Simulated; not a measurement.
# P4, a composed functional: a self-consistent calculation at fixed positions

Program: an electronic-structure code (development build), plane waves with its own PAW datasets. The cell is disordered. It was generated, and needn't be a real material.

## Input

Lengths are in Å, energies in eV and positions fractional. Keys for the starting density, mixing and convergence are left out.

```yaml
crystal:
  lattice:
    - [4.486989, 0.188572, -0.624901]
    - [0.367203, 3.989011, 0.564431]
    - [0.00541, -0.250021, 4.216943]
  atoms:
    - { symbol: P, position: [0.582065, 0.725841, 0.70894] }
    - { symbol: P, position: [0.082444, 0.642235, 0.30549] }
    - { symbol: P, position: [0.532246, 0.150846, 0.168979] }
    - { symbol: P, position: [0.984892, 0.166647, 0.813127] }
kpoints:
  mp_grid: { grid: [4, 5, 4], shift: [0.5, 0.0, 0.0] }
magnetization:
  spin_polarized: false
scf:
  occupations: { method: fermi_dirac }
  lower_state_search: "off"
hamiltonian:
  pseudopotentials: { kind: paw }
  xc: { exchange: b88, correlation: pbe }
basis:
  ecutwfc: 420
```

## Result

- Free energy: -3031.5278 eV per cell, -757.8820 eV per atom (its zero depends on the PAW datasets)
- Energy extrapolated to zero smearing: -3031.4784 eV per cell
- Valence electrons: 20
- k-points at the start of the run: 40
- Spin: not polarised

Electrons near each atom are the smooth valence density's integral over a sphere (radii in Å: P 1.39). The spheres may overlap, only waves up to 11 Å⁻¹ are summed, and the values aren't ionic charges.

| Atom | Electrons |
|---|---|
| P 1 | 4.09 |
| P 2 | 4.01 |
| P 3 | 4.07 |
| P 4 | 4.09 |

Long-wave Fourier components of the smooth valence density, as its integral over the cell times exp(-iG·r), in electrons:

| h k l | d, Å | Re | Im |
|---|---|---|---|
| 1 0 0 | 4.455 | 0.06 | 0.89 |
| 0 0 1 | 4.163 | 0.78 | 0.20 |
| 0 1 0 | 4.001 | 0.81 | 0.25 |
| 1 0 -1 | 3.297 | 1.38 | 0.13 |
| 1 1 0 | 3.180 | -0.65 | 0.29 |
| 0 1 1 | 3.037 | 1.02 | -1.46 |
| 1 0 1 | 2.838 | -1.51 | 0.44 |
| 1 -1 0 | 2.808 | -0.89 | 0.95 |
| 0 1 -1 | 2.753 | 1.18 | -2.21 |
| 1 1 -1 | 2.563 | -3.40 | -0.70 |
| 1 -1 -1 | 2.527 | 2.54 | -2.61 |
| 1 1 1 | 2.493 | 3.46 | 0.70 |
| 2 0 0 | 2.228 | 1.76 | -1.15 |
| 1 -1 1 | 2.170 | -1.35 | 1.25 |

This state isn't known to be the ground state.
